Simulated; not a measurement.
# H3LiEu, r2SCAN: a self-consistent calculation at fixed positions

Program: an electronic-structure code (development build), plane waves with its own PAW datasets. The cell is strained, with displaced atoms. It was generated, and needn't be a real material.

## Input

Lengths are in Å, energies in eV and positions fractional. Keys for the starting density, mixing and convergence are left out.

```yaml
crystal:
  lattice:
    - [3.982906, -0.065204, -0.100411]
    - [-0.065204, 3.851559, -0.055871]
    - [-0.100411, -0.055871, 3.793853]
  atoms:
    - { symbol: H, position: [0.52309, 0.987781, 0.953257] }
    - { symbol: H, position: [0.926727, 0.521584, 0.98672] }
    - { symbol: H, position: [0.981854, 0.936432, 0.512091] }
    - { symbol: Li, position: [0.017599, 0.028408, 0.054612] }
    - { symbol: Eu, position: [0.49122, 0.515368, 0.435142] }
kpoints:
  mp_grid: { grid: [5, 5, 5], shift: [0.0, 0.0, 0.5] }
magnetization:
  spin_polarized: false
scf:
  occupations: { method: fermi_dirac }
  lower_state_search: standard
hamiltonian:
  pseudopotentials: { kind: paw }
  xc: r2scan
basis:
  ecutwfc: 500
```

## Result

- Free energy: -9027.9559 eV per cell, -1805.5912 eV per atom (its zero depends on the PAW datasets)
- Energy extrapolated to zero smearing: -9027.8779 eV per cell
- Valence electrons: 23
- k-points at the start of the run: 63
- Spin: not polarised

Electrons near each atom are the smooth valence density's integral over a sphere (radii in Å: H 0.66, Li 1.40, Eu 1.40). The spheres may overlap, only waves up to 11 Å⁻¹ are summed, and the values aren't ionic charges.

| Atom | Electrons |
|---|---|
| H 1 | 0.63 |
| H 2 | 0.64 |
| H 3 | 0.64 |
| Li 4 | 2.97 |
| Eu 5 | 14.72 |

Long-wave Fourier components of the smooth valence density, as its integral over the cell times exp(-iG·r), in electrons:

| h k l | d, Å | Re | Im |
|---|---|---|---|
| 1 0 0 | 3.977 | -8.87 | -0.24 |
| 0 1 0 | 3.849 | -8.65 | 1.30 |
| 0 0 1 | 3.789 | -7.72 | -4.93 |
| 1 0 -1 | 2.818 | 9.62 | -2.29 |
| 1 -1 0 | 2.815 | 10.2 | 1.04 |
| 0 1 -1 | 2.742 | 8.89 | -4.37 |
| 1 1 0 | 2.719 | 9.79 | -0.71 |
| 1 0 1 | 2.674 | 8.58 | 3.35 |
| 0 1 1 | 2.660 | 9.04 | 1.84 |
| 1 -1 -1 | 2.276 | -7.14 | 2.60 |
| 1 1 -1 | 2.272 | -6.54 | 2.93 |
| 1 -1 1 | 2.244 | -6.08 | -4.41 |
| 1 1 1 | 2.151 | -6.49 | -3.91 |
| 2 0 0 | 1.988 | 8.58 | 0.70 |

This state isn't known to be the ground state.
